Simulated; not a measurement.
# ZrRbCl6, a composed functional: a self-consistent calculation at fixed positions

Program: an electronic-structure code (development build), plane waves with its own PAW datasets. The cell is a crystal's, with a point defect. It was generated, and needn't be a real material.

## Input

Lengths are in Å, energies in eV and positions fractional. Keys for the starting density, mixing and convergence are left out.

```yaml
crystal:
  lattice:
    - [0.002769, 5.104684, 5.104301]
    - [5.104073, -6.9e-05, 5.107139]
    - [5.10625, 5.109699, -0.002246]
  atoms:
    - { symbol: Zr, position: [0.989767, 0.054295, 0.986864] }
    - { symbol: Rb, position: [0.758009, 0.757631, 0.743947] }
    - { symbol: Cl, position: [0.771439, 0.24797, 0.224611] }
    - { symbol: Cl, position: [0.210793, 0.736778, 0.243348] }
    - { symbol: Cl, position: [0.268667, 0.749226, 0.765267] }
    - { symbol: Cl, position: [0.75984, 0.229773, 0.736005] }
    - { symbol: Cl, position: [0.219264, 0.24716, 0.762584] }
    - { symbol: Cl, position: [0.739453, 0.741209, 0.267956] }
kpoints:
  mp_grid: { grid: [3, 3, 3], shift: [0.0, 0.0, 0.0] }
magnetization:
  spin_polarized: false
scf:
  occupations: { method: gaussian, width: 0.0169 }
  lower_state_search: "off"
hamiltonian:
  pseudopotentials: { kind: paw }
  xc:
    exchange: { pbe: { weight: 1.0, kappa: 1.095, mu: 0.2321 } }
    correlation: pbe
total_charge: -1
basis:
  ecutwfc: 420
```

## Result

- Free energy: -13990.7052 eV per cell, -1748.8381 eV per atom (its zero depends on the PAW datasets)
- Energy extrapolated to zero smearing: -13990.7052 eV per cell
- Valence electrons: 64
- k-points at the start of the run: 14
- Spin: not polarised

Electrons near each atom are the smooth valence density's integral over a sphere (radii in Å: Zr 1.40, Rb 1.40, Cl 1.28). The spheres may overlap, only waves up to 11 Å⁻¹ are summed, and the values aren't ionic charges.

| Atom | Electrons |
|---|---|
| Zr 1 | 10.31 |
| Rb 2 | 7.46 |
| Cl 3 | 6.38 |
| Cl 4 | 6.26 |
| Cl 5 | 6.24 |
| Cl 6 | 6.26 |
| Cl 7 | 6.41 |
| Cl 8 | 6.22 |

Long-wave Fourier components of the smooth valence density, as its integral over the cell times exp(-iG·r), in electrons:

| h k l | d, Å | Re | Im |
|---|---|---|---|
| 0 0 1 | 5.899 | 10.2 | 7.65 |
| 0 1 0 | 5.896 | 9.36 | 4.20 |
| 1 1 1 | 5.896 | 12.3 | -8.08 |
| 1 0 0 | 5.892 | 12.5 | 7.76 |
| 1 0 1 | 5.107 | 13.5 | -1.05 |
| 1 1 0 | 5.107 | 13.0 | -2.83 |
| 0 1 1 | 5.104 | 13.2 | -1.47 |
| 0 1 -1 | 3.613 | 2.56 | -5.13 |
| 1 1 2 | 3.612 | 3.96 | -3.52 |
| 1 2 1 | 3.610 | 1.77 | -1.36 |
| 1 0 -1 | 3.610 | 3.51 | -0.95 |
| 2 1 1 | 3.609 | 4.01 | -8.08 |
| 1 -1 0 | 3.608 | 2.81 | 4.92 |
| 1 0 2 | 3.081 | 6.29 | -3.23 |

This state isn't known to be the ground state.
